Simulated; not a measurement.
# Pb2Br2F2, r2SCAN: a self-consistent calculation at fixed positions

Program: an electronic-structure code (development build), plane waves with its own PAW datasets. The cell is a crystal's, with a point defect. It was generated, and needn't be a real material.

## Input

Lengths are in Å, energies in eV and positions fractional. Keys for the starting density, mixing and convergence are left out.

```yaml
crystal:
  lattice:
    - [3.981931, -0.058059, -0.138084]
    - [-0.058059, 4.376062, -0.011349]
    - [-0.250731, -0.020607, 7.614192]
  atoms:
    - { symbol: Pb, position: [0.001922, 0.503822, 0.200945] }
    - { symbol: Pb, position: [0.492034, 0.989053, 0.818456] }
    - { symbol: Br, position: [0.969241, 0.490556, 0.645529] }
    - { symbol: F, position: [0.500303, 0.005924, 0.344651] }
    - { symbol: Br, position: [0.502025, 0.51209, 0.998917] }
    - { symbol: F, position: [0.003143, 0.011022, 0.994699] }
kpoints:
  mp_grid: { grid: [5, 4, 3], shift: [0.0, 0.5, 0.0] }
magnetization:
  spin_polarized: false
scf:
  occupations: { method: fermi_dirac, width: 0.0204 }
  lower_state_search: "off"
hamiltonian:
  pseudopotentials: { kind: paw }
  xc: r2scan
basis:
  ecutwfc: 500
```

## Result

- Free energy: -31047.6706 eV per cell, -5174.6118 eV per atom (its zero depends on the PAW datasets)
- Energy extrapolated to zero smearing: -31047.6706 eV per cell
- Valence electrons: 56
- k-points at the start of the run: 30
- Spin: not polarised

Electrons near each atom are the smooth valence density's integral over a sphere (radii in Å: Pb 1.40, Br 1.40, F 0.96). The spheres may overlap, only waves up to 11 Å⁻¹ are summed, and the values aren't ionic charges.

| Atom | Electrons |
|---|---|
| Pb 1 | 11.93 |
| Pb 2 | 11.97 |
| Br 3 | 6.10 |
| F 4 | 6.62 |
| Br 5 | 6.56 |
| F 6 | 6.74 |

Long-wave Fourier components of the smooth valence density, as the integral over the cell of the density times exp(-iG·r), in electrons:

| h k l | d, Å | Re | Im |
|---|---|---|---|
| 0 0 1 | 7.601 | 13.9 | -1.07 |
| 0 1 0 | 4.375 | 3.47 | 0.31 |
| 1 0 0 | 3.974 | -0.17 | 0.16 |
| 0 1 -1 | 3.803 | 2.40 | -8.19 |
| 0 0 2 | 3.800 | -6.64 | 3.92 |
| 0 1 1 | 3.780 | 1.73 | 9.12 |
| 1 0 -1 | 3.624 | 2.56 | 7.34 |
| 1 0 1 | 3.428 | 2.27 | -8.40 |
| 1 -1 0 | 2.984 | -14.9 | -0.08 |
| 1 1 0 | 2.901 | -14.4 | -1.78 |
| 0 1 -2 | 2.879 | 2.75 | -18.0 |
| 0 1 2 | 2.860 | 2.35 | 16.9 |
| 1 0 -2 | 2.844 | 2.23 | 16.7 |
| 1 -1 -1 | 2.822 | 7.46 | -2.18 |

This state isn't known to be the ground state.
